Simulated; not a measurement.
# Gd2Pd4Sn6, PBE: a self-consistent calculation at fixed positions

Program: an electronic-structure code (development build), plane waves with its own PAW datasets. The cell is disordered. It was generated, and needn't be a real material.

## Input

Lengths are in Å, energies in eV and positions fractional. Keys for the starting density, mixing and convergence are left out.

```yaml
crystal:
  lattice:
    - [6.678718, 0.205058, -1.692493]
    - [-0.730647, 7.93752, 0.333233]
    - [-0.197551, 0.180254, 5.964006]
  atoms:
    - { symbol: Gd, position: [0.069069, 0.542312, 0.17883] }
    - { symbol: Gd, position: [0.681833, 0.548773, 0.537864] }
    - { symbol: Pd, position: [0.074916, 0.79976, 0.566031] }
    - { symbol: Pd, position: [0.944697, 0.911783, 0.931222] }
    - { symbol: Pd, position: [0.718969, 0.241755, 0.968748] }
    - { symbol: Pd, position: [0.478528, 0.925702, 0.779255] }
    - { symbol: Sn, position: [0.406316, 0.282082, 0.186464] }
    - { symbol: Sn, position: [0.721935, 0.935726, 0.256012] }
    - { symbol: Sn, position: [0.320292, 0.932881, 0.280134] }
    - { symbol: Sn, position: [0.883447, 0.189103, 0.590185] }
    - { symbol: Sn, position: [0.36068, 0.569982, 0.836985] }
    - { symbol: Sn, position: [0.307896, 0.24772, 0.639166] }
kpoints:
  mp_grid: { grid: [3, 3, 3], shift: [0.0, 0.0, 0.0] }
magnetization:
  spin_polarized: false
scf:
  occupations: { method: fermi_dirac }
  lower_state_search: "off"
hamiltonian:
  pseudopotentials: { kind: paw }
  xc: pbe
basis:
  ecutwfc: 420
```

## Result

- Free energy: -82689.9218 eV per cell, -6890.8268 eV per atom (its zero depends on the PAW datasets)
- Energy extrapolated to zero smearing: -82688.9459 eV per cell
- Valence electrons: 192
- k-points at the start of the run: 14
- Spin: not polarised

Electrons near each atom are the smooth valence density's integral over a sphere (radii in Å: Gd 1.40, Pd 1.40, Sn 1.40). The spheres may overlap, only waves up to 11 Å⁻¹ are summed, and the values aren't ionic charges.

| Atom | Electrons |
|---|---|
| Gd 1 | 15.76 |
| Gd 2 | 15.78 |
| Pd 3 | 17.18 |
| Pd 4 | 17.12 |
| Pd 5 | 17.14 |
| Pd 6 | 17.13 |
| Sn 7 | 12.31 |
| Sn 8 | 12.27 |
| Sn 9 | 12.24 |
| Sn 10 | 12.21 |
| Sn 11 | 12.25 |
| Sn 12 | 12.26 |

Long-wave Fourier components of the smooth valence density, as its integral over the cell times exp(-iG·r), in electrons:

| h k l | d, Å | Re | Im |
|---|---|---|---|
| 0 1 0 | 7.945 | 18.4 | 3.46 |
| 1 0 0 | 6.616 | -2.38 | 1.17 |
| 0 0 1 | 5.728 | 0.88 | 13.1 |
| 1 -1 0 | 5.216 | -10.2 | -10.8 |
| 1 0 -1 | 5.068 | -2.44 | 11.7 |
| 1 1 0 | 4.962 | 12.5 | 25.1 |
| 0 1 1 | 4.780 | 4.11 | -3.50 |
| 0 1 -1 | 4.524 | 7.70 | -14.5 |
| 1 -1 -1 | 4.459 | -6.51 | 8.32 |
| 1 1 -1 | 4.108 | -6.08 | 4.99 |
| 0 2 0 | 3.973 | 4.27 | 20.4 |
| 1 0 1 | 3.843 | -5.94 | -0.93 |
| 1 -2 0 | 3.485 | -12.1 | 4.74 |
| 1 1 1 | 3.472 | 17.1 | 45.9 |

This state isn't known to be the ground state.
